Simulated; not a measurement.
# SrFe2P2, PBE: a self-consistent calculation at fixed positions

Program: an electronic-structure code (development build), plane waves with its own PAW datasets. The cell is a known structure type with other elements put in, at an estimated volume. It was generated, and needn't be a real material.

## Input

Lengths are in Å, energies in eV and positions fractional. Keys for the starting density, mixing and convergence are left out.

```yaml
crystal:
  lattice:
    - [-2.756055, 2.726016, 0.0]
    - [0.0, 2.726016, 6.075298]
    - [2.756055, 2.726016, 0.0]
  atoms:
    - { symbol: Sr, position: [0.0, 0.0, 0.0] }
    - { symbol: Fe, position: [0.75, 0.5, 0.25] }
    - { symbol: Fe, position: [0.25, 0.5, 0.75] }
    - { symbol: P, position: [0.6388, 0.7224, 0.6388] }
    - { symbol: P, position: [0.3612, 0.2776, 0.3612] }
kpoints:
  mp_grid: { grid: [5, 3, 5], shift: [0.5, 0.5, 0.5] }
magnetization:
  spin_polarized: false
scf:
  occupations: { method: fermi_dirac, width: 0.1261 }
  lower_state_search: "off"
hamiltonian:
  pseudopotentials: { kind: paw }
  xc: pbe
basis:
  ecutwfc: 420
```

## Result

- Free energy: -14019.9644 eV per cell, -2803.9929 eV per atom (its zero depends on the PAW datasets)
- Energy extrapolated to zero smearing: -14019.8306 eV per cell
- Valence electrons: 52
- k-points at the start of the run: 24
- Spin: not polarised

Electrons near each atom are the smooth valence density's integral over a sphere (radii in Å: Sr 1.40, Fe 1.40, P 1.39). The spheres may overlap, only waves up to 11 Å⁻¹ are summed, and the values aren't ionic charges.

| Atom | Electrons |
|---|---|
| Sr 1 | 8.04 |
| Fe 2 | 15.86 |
| Fe 3 | 15.86 |
| P 4 | 4.70 |
| P 5 | 4.70 |

Long-wave Fourier components of the smooth valence density, as its integral over the cell times exp(-iG·r), in electrons:

| h k l | d, Å | Re | Im |
|---|---|---|---|
| 0 1 0 | 6.075 | -22.7 | 0.00 |
| 0 0 1 | 3.693 | 2.41 | 0.00 |
| 0 1 1 | 3.693 | 2.41 | 0.00 |
| 1 0 0 | 3.693 | 2.41 | 0.00 |
| 1 1 0 | 3.693 | 2.41 | 0.00 |
| 0 2 0 | 3.038 | 24.2 | 0.00 |
| 0 1 -1 | 2.800 | 6.78 | 0.00 |
| 0 2 1 | 2.800 | 6.78 | 0.00 |
| 1 2 0 | 2.800 | 6.78 | 0.00 |
| 1 -1 0 | 2.800 | 6.78 | 0.00 |
| 1 0 -1 | 2.756 | -14.6 | 0.00 |
| 1 1 1 | 2.726 | -14.6 | 0.00 |
| 1 1 -1 | 2.510 | 23.6 | 0.00 |
| 1 -1 -1 | 2.510 | 23.6 | 0.00 |

This state isn't known to be the ground state.
